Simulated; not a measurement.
# H2BaGa2, PBE: a self-consistent calculation at fixed positions

Program: an electronic-structure code (development build), plane waves with its own PAW datasets. The cell is strained, with displaced atoms. It was generated, and needn't be a real material.

## Input

Lengths are in Å, energies in eV and positions fractional. Keys for the starting density, mixing and convergence are left out.

```yaml
crystal:
  lattice:
    - [2.230211, 4.104905, 0.005055]
    - [-2.42071, 4.21489, 0.065959]
    - [-0.065887, 0.044355, 4.997168]
  atoms:
    - { symbol: H, position: [0.307845, 0.329858, 0.108202] }
    - { symbol: H, position: [0.626626, 0.700972, 0.882676] }
    - { symbol: Ba, position: [0.974801, 0.001516, 0.012285] }
    - { symbol: Ga, position: [0.334317, 0.343981, 0.445654] }
    - { symbol: Ga, position: [0.655187, 0.668003, 0.505444] }
kpoints:
  mp_grid: { grid: [5, 4, 4], shift: [0.5, 0.0, 0.5] }
magnetization:
  spin_polarized: false
scf:
  occupations: { method: fermi_dirac }
  lower_state_search: "off"
hamiltonian:
  pseudopotentials: { kind: paw }
  xc: pbe
basis:
  ecutwfc: 420
```

## Result

- Free energy: -13549.2867 eV per cell, -2709.8573 eV per atom (its zero depends on the PAW datasets)
- Energy extrapolated to zero smearing: -13549.2820 eV per cell
- Valence electrons: 38
- k-points at the start of the run: 40
- Spin: not polarised

Electrons near each atom are the smooth valence density's integral over a sphere (radii in Å: H 0.66, Ba 1.40, Ga 1.40). The spheres may overlap, only waves up to 11 Å⁻¹ are summed, and the values aren't ionic charges.

| Atom | Electrons |
|---|---|
| H 1 | 0.67 |
| H 2 | 0.63 |
| Ba 3 | 7.34 |
| Ga 4 | 12.03 |
| Ga 5 | 11.91 |

Long-wave Fourier components of the smooth valence density, as its integral over the cell times exp(-iG·r), in electrons:

| h k l | d, Å | Re | Im |
|---|---|---|---|
| 0 0 1 | 4.995 | -14.0 | -3.83 |
| 1 1 0 | 4.156 | -4.92 | 0.74 |
| 0 1 0 | 4.138 | -6.35 | 0.44 |
| 1 0 0 | 3.978 | -6.89 | 0.26 |
| 0 1 1 | 3.236 | 9.22 | 0.55 |
| 1 1 1 | 3.221 | 15.2 | 1.95 |
| 1 1 -1 | 3.169 | 7.09 | -0.06 |
| 0 1 -1 | 3.139 | 16.4 | -2.18 |
| 1 0 -1 | 3.134 | 16.3 | -0.63 |
| 1 0 1 | 3.091 | 8.85 | 1.23 |
| 0 0 2 | 2.498 | 16.9 | 4.28 |
| 1 2 0 | 2.429 | 19.0 | -0.37 |
| 2 1 0 | 2.333 | 18.2 | 1.33 |
| 1 -1 0 | 2.323 | 18.2 | 1.72 |

This state isn't known to be the ground state.
